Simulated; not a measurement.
# CoZn15Se16, PBE: a self-consistent calculation at fixed positions

Program: an electronic-structure code (development build), plane waves with its own PAW datasets. The cell is a crystal's, with a point defect. It was generated, and needn't be a real material.

## Input

Lengths are in Å, energies in eV and positions fractional. Keys for the starting density, mixing and convergence are left out.

```yaml
crystal:
  lattice:
    - [-5.69182718, 5.69182718, 5.69182718]
    - [5.69182718, -5.69182718, 5.69182718]
    - [5.69182718, 5.69182718, -5.69182718]
  atoms:
    - { symbol: Co, position: [0.0, 0.0, 0.0], spin: 4.0 }
    - { symbol: Zn, position: [0.0, 0.25, 0.75] }
    - { symbol: Zn, position: [0.0, 0.5, 0.5] }
    - { symbol: Zn, position: [0.0, 0.75, 0.25] }
    - { symbol: Zn, position: [0.25, 0.0, 0.75] }
    - { symbol: Zn, position: [0.25, 0.25, 0.5] }
    - { symbol: Zn, position: [0.25, 0.5, 0.25] }
    - { symbol: Zn, position: [0.25, 0.75, 0.0] }
    - { symbol: Zn, position: [0.5, 0.0, 0.5] }
    - { symbol: Zn, position: [0.5, 0.25, 0.25] }
    - { symbol: Zn, position: [0.5, 0.5, 0.0] }
    - { symbol: Zn, position: [0.5, 0.75, 0.75] }
    - { symbol: Zn, position: [0.75, 0.0, 0.25] }
    - { symbol: Zn, position: [0.75, 0.25, 0.0] }
    - { symbol: Zn, position: [0.75, 0.5, 0.75] }
    - { symbol: Zn, position: [0.75, 0.75, 0.5] }
    - { symbol: Se, position: [0.25, 0.25, 0.25] }
    - { symbol: Se, position: [0.25, 0.5, 0.0] }
    - { symbol: Se, position: [0.25, 0.75, 0.75] }
    - { symbol: Se, position: [0.25, 0.0, 0.5] }
    - { symbol: Se, position: [0.5, 0.25, 0.0] }
    - { symbol: Se, position: [0.5, 0.5, 0.75] }
    - { symbol: Se, position: [0.5, 0.75, 0.5] }
    - { symbol: Se, position: [0.5, 0.0, 0.25] }
    - { symbol: Se, position: [0.75, 0.25, 0.75] }
    - { symbol: Se, position: [0.75, 0.5, 0.5] }
    - { symbol: Se, position: [0.75, 0.75, 0.25] }
    - { symbol: Se, position: [0.75, 0.0, 0.0] }
    - { symbol: Se, position: [0.0, 0.25, 0.5] }
    - { symbol: Se, position: [0.0, 0.5, 0.25] }
    - { symbol: Se, position: [0.0, 0.75, 0.0] }
    - { symbol: Se, position: [0.0, 0.0, 0.75] }
kpoints:
  mp_grid: { grid: [3, 3, 3], shift: [0.5, 0.5, 0.5] }
magnetization:
  spin_polarized: true
scf:
  occupations: { method: fermi_dirac, width: 0.011 }
hamiltonian:
  pseudopotentials: { kind: paw }
  xc: pbe
basis:
  ecutwfc: 420
total_charge: 1
```

## Result

- Free energy: -142444.6391 eV per cell, -4451.3950 eV per atom (its zero depends on the PAW datasets)
- Energy extrapolated to zero smearing: -142444.6356 eV per cell
- Valence electrons: 452
- k-points at the start of the run: 4
- Spin: collinear

Electrons near each atom are the smooth valence density's integral over a sphere (radii in Å: Co 1.39, Zn 1.40, Se 1.40). The spheres may overlap, only waves up to 11 Å⁻¹ are summed, and the values aren't ionic charges. The spin moments are the program's own, from other spheres that don't overlap.

| Atom | Electrons | Spin moment, μB |
|---|---|---|
| Co 1 | 16.27 | 2.13 |
| Zn 2 | 11.31 | 0.00 |
| Zn 3 | 11.31 | 0.00 |
| Zn 4 | 11.31 | 0.00 |
| Zn 5 | 11.31 | 0.00 |
| Zn 6 | 11.31 | 0.00 |
| Zn 7 | 11.31 | 0.00 |
| Zn 8 | 11.31 | 0.00 |
| Zn 9 | 11.31 | 0.00 |
| Zn 10 | 11.31 | 0.00 |
| Zn 11 | 11.31 | 0.00 |
| Zn 12 | 11.31 | 0.00 |
| Zn 13 | 11.31 | 0.00 |
| Zn 14 | 11.31 | 0.00 |
| Zn 15 | 11.31 | 0.00 |
| Zn 16 | 11.31 | 0.00 |
| Se 17 | 15.11 | 0.02 |
| Se 18 | 15.13 | -0.01 |
| Se 19 | 15.13 | -0.01 |
| Se 20 | 15.13 | -0.01 |
| Se 21 | 15.13 | -0.01 |
| Se 22 | 15.13 | -0.01 |
| Se 23 | 15.13 | -0.01 |
| Se 24 | 15.13 | -0.01 |
| Se 25 | 15.13 | -0.01 |
| Se 26 | 15.13 | -0.01 |
| Se 27 | 15.13 | -0.01 |
| Se 28 | 15.11 | 0.02 |
| Se 29 | 15.13 | -0.01 |
| Se 30 | 15.13 | -0.01 |
| Se 31 | 15.11 | 0.02 |
| Se 32 | 15.11 | 0.02 |

Long-wave Fourier components of the smooth valence density, as its integral over the cell times exp(-iG·r), in electrons:

| h k l | d, Å | Re | Im |
|---|---|---|---|
| 1 0 0 | 8.050 | 4.85 | 0.00 |
| 0 0 1 | 8.050 | 4.85 | 0.00 |
| 0 1 0 | 8.050 | 4.85 | 0.00 |
| 0 1 -1 | 8.050 | 4.85 | 0.00 |
| 1 0 -1 | 8.050 | 4.85 | 0.00 |
| 1 -1 0 | 8.050 | 4.85 | 0.00 |
| 1 1 -1 | 5.692 | 4.75 | 0.00 |
| 1 -1 1 | 5.692 | 4.75 | 0.00 |
| 1 -1 -1 | 5.692 | 4.75 | 0.00 |
| 1 0 1 | 4.647 | 4.62 | -0.04 |
| 1 1 0 | 4.647 | 4.62 | -0.04 |
| 1 1 -2 | 4.647 | 4.62 | -0.04 |
| 0 1 1 | 4.647 | 4.62 | -0.04 |
| 0 1 -2 | 4.647 | 4.62 | -0.04 |

This state isn't known to be the ground state.
